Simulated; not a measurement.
# Er2Ge2S8, a composed functional: a self-consistent calculation at fixed positions

Program: an electronic-structure code (development build), plane waves with its own PAW datasets. The cell is a known structure type with other elements put in, at an estimated volume. It was generated, and needn't be a real material.

## Input

Lengths are in Å, energies in eV and positions fractional. Keys for the starting density, mixing and convergence are left out.

```yaml
crystal:
  lattice:
    - [3.617987, 0.0, 0.0]
    - [1.808993, -7.251847, 0.0]
    - [0.0, 0.0, -9.976211]
  atoms:
    - { symbol: Er, position: [0.65202, 0.69596, 0.7718] }
    - { symbol: Er, position: [0.34798, 0.30404, 0.2718] }
    - { symbol: Ge, position: [0.22772, 0.54456, 0.46122] }
    - { symbol: Ge, position: [0.77228, 0.45544, 0.96122] }
    - { symbol: S, position: [0.01673, 0.96654, 0.74311] }
    - { symbol: S, position: [0.98327, 0.03346, 0.24311] }
    - { symbol: S, position: [0.10126, 0.79748, 0.96034] }
    - { symbol: S, position: [0.89874, 0.20252, 0.46034] }
    - { symbol: S, position: [0.27773, 0.44454, 0.69586] }
    - { symbol: S, position: [0.72227, 0.55546, 0.19586] }
    - { symbol: S, position: [0.38127, 0.23746, 0.99983] }
    - { symbol: S, position: [0.61873, 0.76254, 0.49983] }
kpoints:
  mp_grid: { grid: [5, 3, 2], shift: [0.5, 0.0, 0.0] }
magnetization:
  spin_polarized: false
scf:
  occupations: { method: gaussian, width: 0.0623 }
  lower_state_search: standard
hamiltonian:
  pseudopotentials: { kind: paw }
  xc: { exchange: r2scan, correlation: pbe }
basis:
  ecutwfc: 500
```

## Result

- Free energy: -40047.9633 eV per cell, -3337.3303 eV per atom (its zero depends on the PAW datasets)
- Energy extrapolated to zero smearing: -40047.9300 eV per cell
- Valence electrons: 120
- k-points at the start of the run: 16
- Spin: not polarised

Electrons near each atom are the smooth valence density's integral over a sphere (radii in Å: Er 1.40, Ge 1.40, S 1.32). The spheres may overlap, only waves up to 11 Å⁻¹ are summed, and the values aren't ionic charges.

| Atom | Electrons |
|---|---|
| Er 1 | 20.16 |
| Er 2 | 20.16 |
| Ge 3 | 12.84 |
| Ge 4 | 12.84 |
| S 5 | 5.12 |
| S 6 | 5.12 |
| S 7 | 5.16 |
| S 8 | 5.16 |
| S 9 | 5.34 |
| S 10 | 5.34 |
| S 11 | 5.28 |
| S 12 | 5.28 |

Long-wave Fourier components of the smooth valence density, as its integral over the cell times exp(-iG·r), in electrons:

| h k l | d, Å | Re | Im |
|---|---|---|---|
| 0 1 0 | 7.252 | -33.8 | 0.00 |
| 0 1 1 | 5.866 | -35.3 | -1.34 |
| 0 1 -1 | 5.866 | 35.3 | -1.34 |
| 0 0 2 | 4.988 | -13.7 | 18.9 |
| 0 1 2 | 4.110 | -6.99 | -8.04 |
| 0 1 -2 | 4.110 | -6.99 | 8.04 |
| 0 2 0 | 3.626 | -8.26 | 0.00 |
| 1 1 0 | 3.510 | -10.0 | 0.00 |
| 1 0 0 | 3.510 | -10.0 | 0.00 |
| 0 2 1 | 3.408 | 9.77 | 8.67 |
| 0 2 -1 | 3.408 | -9.77 | 8.67 |
| 1 1 1 | 3.311 | 22.4 | -17.4 |
| 1 1 -1 | 3.311 | -22.4 | -17.4 |
| 1 0 1 | 3.311 | -22.4 | 17.4 |

This state isn't known to be the ground state.
